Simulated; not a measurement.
# Pb2Si2La, PBE: a self-consistent calculation at fixed positions

Program: an electronic-structure code (development build), plane waves with its own PAW datasets. The cell is a known structure type with other elements put in, then strained and with its atoms displaced. It was generated, and needn't be a real material.

## Input

Lengths are in Å, energies in eV and positions fractional. Keys for the starting density, mixing and convergence are left out.

```yaml
crystal:
  lattice:
    - [-0.018371, 4.627109, -0.032721]
    - [4.637608, -0.018371, 0.010537]
    - [2.295915, 2.346924, -6.048009]
  atoms:
    - { symbol: Pb, position: [0.709309, 0.293509, 0.486684] }
    - { symbol: Pb, position: [0.203593, 0.754299, 0.523093] }
    - { symbol: Si, position: [0.363349, 0.393956, 0.226524] }
    - { symbol: Si, position: [0.649883, 0.550987, 0.795137] }
    - { symbol: La, position: [0.977983, 0.017332, 0.975571] }
kpoints:
  mp_grid: { grid: [4, 4, 3], shift: [0.0, 0.5, 0.5] }
magnetization:
  spin_polarized: false
scf:
  occupations: { method: fermi_dirac, width: 0.0413 }
  lower_state_search: "off"
hamiltonian:
  pseudopotentials: { kind: paw }
  xc: pbe
basis:
  ecutwfc: 420
```

## Result

- Free energy: -31333.6442 eV per cell, -6266.7288 eV per atom (its zero depends on the PAW datasets)
- Energy extrapolated to zero smearing: -31333.6333 eV per cell
- Valence electrons: 47
- k-points at the start of the run: 24
- Spin: not polarised

Electrons near each atom are the smooth valence density's integral over a sphere (radii in Å: Pb 1.40, Si 1.40, La 1.40). The spheres may overlap, only waves up to 11 Å⁻¹ are summed, and the values aren't ionic charges.

| Atom | Electrons |
|---|---|
| Pb 1 | 12.16 |
| Pb 2 | 12.18 |
| Si 3 | 3.13 |
| Si 4 | 3.29 |
| La 5 | 8.15 |

Long-wave Fourier components of the smooth valence density, as its integral over the cell times exp(-iG·r), in electrons:

| h k l | d, Å | Re | Im |
|---|---|---|---|
| 0 0 1 | 6.036 | -13.8 | 1.92 |
| 1 0 1 | 4.341 | 4.03 | 2.77 |
| 0 1 0 | 4.335 | 0.06 | -1.00 |
| 0 1 1 | 4.323 | 3.66 | -0.06 |
| 1 0 0 | 4.300 | 3.89 | 1.11 |
| 1 -1 0 | 3.288 | -8.10 | -6.11 |
| 1 1 1 | 3.263 | -9.14 | -0.52 |
| 1 0 2 | 3.058 | 1.04 | 1.00 |
| 0 1 -1 | 3.046 | 7.98 | -1.34 |
| 0 1 2 | 3.033 | 6.89 | 0.49 |
| 0 0 2 | 3.018 | 16.5 | 0.64 |
| 1 0 -1 | 3.015 | 3.53 | -0.60 |
| 1 -1 1 | 2.904 | 17.4 | 6.53 |
| 1 1 2 | 2.878 | 18.2 | 2.14 |

This state isn't known to be the ground state.
